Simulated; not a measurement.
# Se, PBE: a self-consistent calculation at fixed positions

Program: an electronic-structure code (development build), plane waves with its own PAW datasets. The system is an isolated atom, molecule or cluster in a periodic box.

## Input

Lengths are in Å, energies in eV and positions fractional. Keys for the starting density, mixing and convergence are left out.

```yaml
crystal:
  lattice:
    - [7.966174, 0.0, 0.0]
    - [0.0, 7.103155, 0.0]
    - [0.0, 0.0, 9.340587]
  atoms:
    - { symbol: Se, position: [0.602253, 0.334661, 0.894084] }
kpoints:
  mp_grid: { grid: [1, 1, 1], shift: [0.0, 0.0, 0.0] }
magnetization:
  spin_polarized: false
scf:
  occupations: { method: fermi_dirac }
  lower_state_search: "off"
hamiltonian:
  pseudopotentials: { kind: paw }
  xc: pbe
basis:
  ecutwfc: 420
```

## Result

- Free energy: -5465.9507 eV per cell, -5465.9507 eV per atom (its zero depends on the PAW datasets)
- Energy extrapolated to zero smearing: -5465.7597 eV per cell
- Valence electrons: 16
- k-points at the start of the run: 1
- Spin: not polarised

Electrons near each atom are the smooth valence density's integral over a sphere (radii in Å: Se 1.40). The spheres may overlap, only waves up to 11 Å⁻¹ are summed, and the values aren't ionic charges.

| Atom | Electrons |
|---|---|
| Se 1 | 14.46 |

Long-wave Fourier components of the smooth valence density, as its integral over the cell times exp(-iG·r), in electrons:

| h k l | d, Å | Re | Im |
|---|---|---|---|
| 0 0 1 | 9.341 | 12.0 | 9.39 |
| 1 0 0 | 7.966 | -12.0 | 8.96 |
| 0 1 0 | 7.103 | -7.45 | -12.7 |
| 1 0 1 | 6.061 | -14.3 | -0.33 |
| 1 0 -1 | 6.061 | -3.71 | 13.8 |
| 0 1 1 | 5.654 | 1.87 | -13.9 |
| 0 1 -1 | 5.654 | -13.1 | -5.12 |
| 1 1 0 | 5.302 | 12.7 | 5.33 |
| 1 -1 0 | 5.302 | -1.52 | -13.7 |
| 0 0 2 | 4.670 | 3.16 | 12.9 |
| 1 1 1 | 4.611 | 6.45 | 11.6 |
| 1 1 -1 | 4.611 | 12.8 | -3.52 |
| 1 -1 1 | 4.611 | 6.97 | -11.3 |
| 1 -1 -1 | 4.611 | -9.27 | -9.45 |

This state isn't known to be the ground state.
